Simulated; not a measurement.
# Br6Mn2Cs2, PBEsol: a self-consistent calculation at fixed positions

Program: an electronic-structure code (development build), plane waves with its own PAW datasets. The cell is a known structure type with other elements put in, at an estimated volume. It was generated, and needn't be a real material.

## Input

Lengths are in Å, energies in eV and positions fractional. Keys for the starting density, mixing and convergence are left out.

```yaml
crystal:
  lattice:
    - [3.77608, 6.540362, 0.0]
    - [-3.77608, 6.540362, 0.0]
    - [0.0, 0.0, 6.475271]
  atoms:
    - { symbol: Br, position: [0.1614, 0.6772, 0.2715] }
    - { symbol: Br, position: [0.3228, 0.8386, 0.7715] }
    - { symbol: Br, position: [0.1614, 0.1614, 0.2715] }
    - { symbol: Br, position: [0.8386, 0.3228, 0.7715] }
    - { symbol: Br, position: [0.6772, 0.1614, 0.2715] }
    - { symbol: Br, position: [0.8386, 0.8386, 0.7715] }
    - { symbol: Mn, position: [0.0, 0.0, 0.9954] }
    - { symbol: Mn, position: [0.0, 0.0, 0.4954] }
    - { symbol: Cs, position: [0.3333, 0.3334, 0.75] }
    - { symbol: Cs, position: [0.6666, 0.6667, 0.25] }
kpoints:
  mp_grid: { grid: [3, 3, 3], shift: [0.0, 0.0, 0.5] }
magnetization:
  spin_polarized: false
scf:
  occupations: { method: fermi_dirac }
  lower_state_search: "off"
hamiltonian:
  pseudopotentials: { kind: paw }
  xc: pbesol
basis:
  ecutwfc: 420
```

## Result

- Free energy: -35335.0802 eV per cell, -3533.5080 eV per atom (its zero depends on the PAW datasets)
- Energy extrapolated to zero smearing: -35334.8743 eV per cell
- Valence electrons: 90
- k-points at the start of the run: 10
- Spin: not polarised

Electrons near each atom are the smooth valence density's integral over a sphere (radii in Å: Br 1.40, Mn 1.40, Cs 1.40). The spheres may overlap, only waves up to 11 Å⁻¹ are summed, and the values aren't ionic charges.

| Atom | Electrons |
|---|---|
| Br 1 | 6.05 |
| Br 2 | 6.05 |
| Br 3 | 6.05 |
| Br 4 | 6.05 |
| Br 5 | 6.05 |
| Br 6 | 6.05 |
| Mn 7 | 14.12 |
| Mn 8 | 14.12 |
| Cs 9 | 6.67 |
| Cs 10 | 6.67 |

Long-wave Fourier components of the smooth valence density, as the integral over the cell of the density times exp(-iG·r), in electrons:

| h k l | d, Å | Re | Im |
|---|---|---|---|
| 0 1 0 | 6.540 | 27.7 | 0.00 |
| 1 0 0 | 6.540 | 27.7 | 0.00 |
| 1 1 0 | 6.540 | 27.7 | 0.00 |
| 0 1 1 | 4.601 | 1.69 | 1.06 |
| 0 1 -1 | 4.601 | -1.69 | 1.07 |
| 1 0 1 | 4.601 | 1.69 | 1.07 |
| 1 0 -1 | 4.601 | -1.69 | 1.06 |
| 1 1 1 | 4.601 | -1.69 | -1.06 |
| 1 1 -1 | 4.601 | 1.69 | -1.06 |
| 1 -1 0 | 3.776 | 23.8 | 0.01 |
| 1 2 0 | 3.776 | 23.8 | 0.00 |
| 2 1 0 | 3.776 | 23.8 | 0.00 |
| 0 2 0 | 3.270 | 8.38 | 0.00 |
| 2 0 0 | 3.270 | 8.38 | 0.00 |

This state isn't known to be the ground state. Spin polarisation was switched off, and a magnetic state may lie much lower.
